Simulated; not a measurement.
# LuCu5, a composed functional: a self-consistent calculation at fixed positions

Program: an electronic-structure code (development build), plane waves with its own PAW datasets. The cell is strained, with displaced atoms. It was generated, and needn't be a real material.

## Input

Lengths are in Å, energies in eV and positions fractional. Keys for the starting density, mixing and convergence are left out.

```yaml
crystal:
  lattice:
    - [-0.032183, 3.390579, 3.388481]
    - [3.3841, -0.056396, 3.412694]
    - [3.37331, 3.404002, -0.045606]
  atoms:
    - { symbol: Lu, position: [0.011531, 0.970037, 0.042467] }
    - { symbol: Cu, position: [0.627139, 0.643651, 0.622475] }
    - { symbol: Cu, position: [0.074626, 0.625704, 0.605089] }
    - { symbol: Cu, position: [0.53236, 0.557587, 0.212054] }
    - { symbol: Cu, position: [0.626511, 0.086268, 0.665697] }
    - { symbol: Cu, position: [0.198236, 0.288694, 0.163902] }
kpoints:
  mp_grid: { grid: [3, 3, 3], shift: [0, 0, 0] }
magnetization:
  spin_polarized: false
scf:
  occupations: { method: fermi_dirac }
hamiltonian:
  pseudopotentials: { kind: paw }
  xc:
    exchange: hjs_pbesol
    correlation: pbesol
    exx: { coeff: 0.231, omega: 0.284 }
basis:
  ecutwfc: 420
```

## Result

The hybrid ran on the mesh above. Its free energy and density were then corrected to a 5×5×5 mesh, by adding the change that a PBEsol run showed between the two meshes.

- Free energy: -47626.0228 eV per cell, -7937.6705 eV per atom (its zero depends on the PAW datasets)
- Valence electrons: 120
- k-points at the start of the run: 14
- Spin: not polarised

Electrons near each atom are the smooth valence density's integral over a sphere (radii in Å: Lu 1.40, Cu 1.40). The spheres may overlap, only waves up to 11 Å⁻¹ are summed, and the values aren't ionic charges.

| Atom | Electrons |
|---|---|
| Lu 1 | 23.19 |
| Cu 2 | 19.20 |
| Cu 3 | 19.52 |
| Cu 4 | 19.20 |
| Cu 5 | 19.08 |
| Cu 6 | 18.70 |

Long-wave Fourier components of the smooth valence density, as the integral over the cell of the density times exp(-iG·r), in electrons:

| h k l | d, Å | Re | Im |
|---|---|---|---|
| 0 1 0 | 3.978 | -7.25 | 9.60 |
| 0 0 1 | 3.961 | -1.46 | 0.30 |
| 1 0 0 | 3.941 | 0.77 | 2.31 |
| 1 1 1 | 3.891 | 0.27 | -21.4 |
| 1 0 1 | 3.425 | -3.81 | -18.9 |
| 1 1 0 | 3.423 | 5.63 | 7.01 |
| 0 1 1 | 3.394 | 5.97 | -5.91 |
| 0 1 -1 | 2.446 | 29.8 | -23.2 |
| 1 -1 0 | 2.426 | 26.2 | 5.75 |
| 1 0 -1 | 2.418 | 34.6 | -11.4 |
| 1 2 1 | 2.402 | 21.6 | 20.9 |
| 2 1 1 | 2.397 | 19.1 | 10.8 |
| 1 1 2 | 2.396 | 16.2 | 11.7 |
| 1 -1 1 | 2.081 | 31.4 | -30.5 |

This state isn't known to be the ground state.
